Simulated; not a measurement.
# RhLiO2, a composed functional: a self-consistent calculation at fixed positions

Program: an electronic-structure code (development build), plane waves with its own PAW datasets. The cell matches entry 1008161 of the Crystallography Open Database, at 1.029 times its volume per atom.

## Input

Lengths are in Å, energies in eV and positions fractional. Keys for the starting density, mixing and convergence are left out.

```yaml
crystal:
  lattice:
    - [1.52423581, 0.88001906, 4.81160868]
    - [-1.52423581, 0.88001906, 4.81160868]
    - [0.0, -1.76003812, 4.81160868]
  atoms:
    - { symbol: Rh, position: [0.0, 0.0, 0.0] }
    - { symbol: Li, position: [0.5, 0.5, 0.5] }
    - { symbol: O, position: [0.25, 0.25, 0.25] }
    - { symbol: O, position: [0.75, 0.75, 0.75] }
kpoints:
  mp_grid: { grid: [7, 7, 7], shift: [0.0, 0.0, 0.0] }
magnetization:
  spin_polarized: false
scf:
  occupations: { method: fermi_dirac }
  lower_state_search: "off"
hamiltonian:
  pseudopotentials: { kind: paw }
  xc:
    exchange: { pbe: { weight: 1.0, kappa: 0.873, mu: 0.2114 } }
    correlation: pbe
basis:
  ecutwfc: 420
```

## Result

- Free energy: -7736.5407 eV per cell, -1934.1352 eV per atom (its zero depends on the PAW datasets)
- Energy extrapolated to zero smearing: -7736.5400 eV per cell
- Valence electrons: 32
- k-points at the start of the run: 44
- Spin: not polarised

Electrons near each atom are the smooth valence density's integral over a sphere (radii in Å: Rh 1.40, Li 1.40, O 0.95). The spheres may overlap, only waves up to 11 Å⁻¹ are summed, and the values aren't ionic charges.

| Atom | Electrons |
|---|---|
| Rh 1 | 16.36 |
| Li 2 | 3.22 |
| O 3 | 5.62 |
| O 4 | 5.62 |

Long-wave Fourier components of the smooth valence density, as its integral over the cell times exp(-iG·r), in electrons:

| h k l | d, Å | Re | Im |
|---|---|---|---|
| 1 1 1 | 4.812 | 11.5 | 0.00 |
| 0 1 0 | 2.597 | 7.61 | 0.00 |
| 0 0 1 | 2.597 | 7.61 | 0.00 |
| 1 0 0 | 2.597 | 7.61 | 0.00 |
| 0 1 1 | 2.479 | 2.90 | 0.00 |
| 1 0 1 | 2.479 | 2.90 | 0.00 |
| 1 1 0 | 2.479 | 2.90 | 0.00 |
| 2 2 2 | 2.406 | 2.86 | 0.00 |
| 1 1 2 | 2.131 | 15.3 | 0.00 |
| 1 2 1 | 2.131 | 15.3 | 0.00 |
| 2 1 1 | 2.131 | 15.3 | 0.00 |
| 1 2 2 | 1.948 | 5.05 | 0.00 |
| 2 1 2 | 1.948 | 5.05 | 0.00 |
| 2 2 1 | 1.948 | 5.05 | 0.00 |

This state isn't known to be the ground state.
